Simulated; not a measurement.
# Ce4P4Pd4, PBE: a self-consistent calculation at fixed positions

Program: an electronic-structure code (development build), plane waves with its own PAW datasets. The cell is a known structure type with other elements put in, then strained and with its atoms displaced. It was generated, and needn't be a real material.

## Input

Lengths are in Å, energies in eV and positions fractional. Keys for the starting density, mixing and convergence are left out.

```yaml
crystal:
  lattice:
    - [7.11625, -0.121872, 0.017011]
    - [-0.069679, 4.178756, 0.012507]
    - [0.016628, 0.021383, 7.038166]
  atoms:
    - { symbol: Ce, position: [0.989505, 0.264735, 0.734066] }
    - { symbol: Ce, position: [0.502794, 0.734919, 0.222042] }
    - { symbol: Ce, position: [0.504259, 0.250704, 0.775499] }
    - { symbol: Ce, position: [0.996503, 0.74837, 0.271928] }
    - { symbol: P, position: [0.232844, 0.258408, 0.080455] }
    - { symbol: P, position: [0.259282, 0.743043, 0.579333] }
    - { symbol: P, position: [0.738317, 0.227517, 0.420574] }
    - { symbol: P, position: [0.757467, 0.745921, 0.909792] }
    - { symbol: Pd, position: [0.266253, 0.252618, 0.405597] }
    - { symbol: Pd, position: [0.231151, 0.764171, 0.929533] }
    - { symbol: Pd, position: [0.790495, 0.25883, 0.06903] }
    - { symbol: Pd, position: [0.731563, 0.756248, 0.57647] }
kpoints:
  mp_grid: { grid: [3, 4, 3], shift: [0.5, 0.0, 0.0] }
magnetization:
  spin_polarized: false
scf:
  occupations: { method: fermi_dirac }
  lower_state_search: "off"
hamiltonian:
  pseudopotentials: { kind: paw }
  xc: pbe
basis:
  ecutwfc: 420
```

## Result

- Free energy: -57228.9810 eV per cell, -4769.0818 eV per atom (its zero depends on the PAW datasets)
- Energy extrapolated to zero smearing: -57228.6185 eV per cell
- Valence electrons: 140
- k-points at the start of the run: 19
- Spin: not polarised

Electrons near each atom are the smooth valence density's integral over a sphere (radii in Å: Ce 1.40, P 1.39, Pd 1.40). The spheres may overlap, only waves up to 11 Å⁻¹ are summed, and the values aren't ionic charges.

| Atom | Electrons |
|---|---|
| Ce 1 | 9.54 |
| Ce 2 | 9.51 |
| Ce 3 | 9.51 |
| Ce 4 | 9.54 |
| P 5 | 5.13 |
| P 6 | 4.88 |
| P 7 | 5.02 |
| P 8 | 5.09 |
| Pd 9 | 17.71 |
| Pd 10 | 17.73 |
| Pd 11 | 17.73 |
| Pd 12 | 17.80 |

Long-wave Fourier components of the smooth valence density, as its integral over the cell times exp(-iG·r), in electrons:

| h k l | d, Å | Re | Im |
|---|---|---|---|
| 1 0 0 | 7.113 | 2.61 | 0.88 |
| 0 0 1 | 7.038 | 2.37 | -1.17 |
| 1 0 1 | 5.015 | 0.61 | -2.10 |
| 1 0 -1 | 4.991 | 7.54 | -0.40 |
| 0 1 0 | 4.177 | -0.60 | -0.02 |
| 1 -1 0 | 3.656 | -0.05 | 1.37 |
| 0 1 1 | 3.602 | -6.22 | -0.04 |
| 0 1 -1 | 3.582 | 5.62 | -2.07 |
| 2 0 0 | 3.557 | -35.7 | 3.11 |
| 1 1 0 | 3.550 | -0.23 | -2.64 |
| 0 0 2 | 3.519 | 11.7 | 2.00 |
| 1 -1 -1 | 3.248 | -36.2 | 2.00 |
| 1 -1 1 | 3.241 | -34.6 | -3.57 |
| 2 0 1 | 3.181 | 6.04 | 3.34 |

This state isn't known to be the ground state.
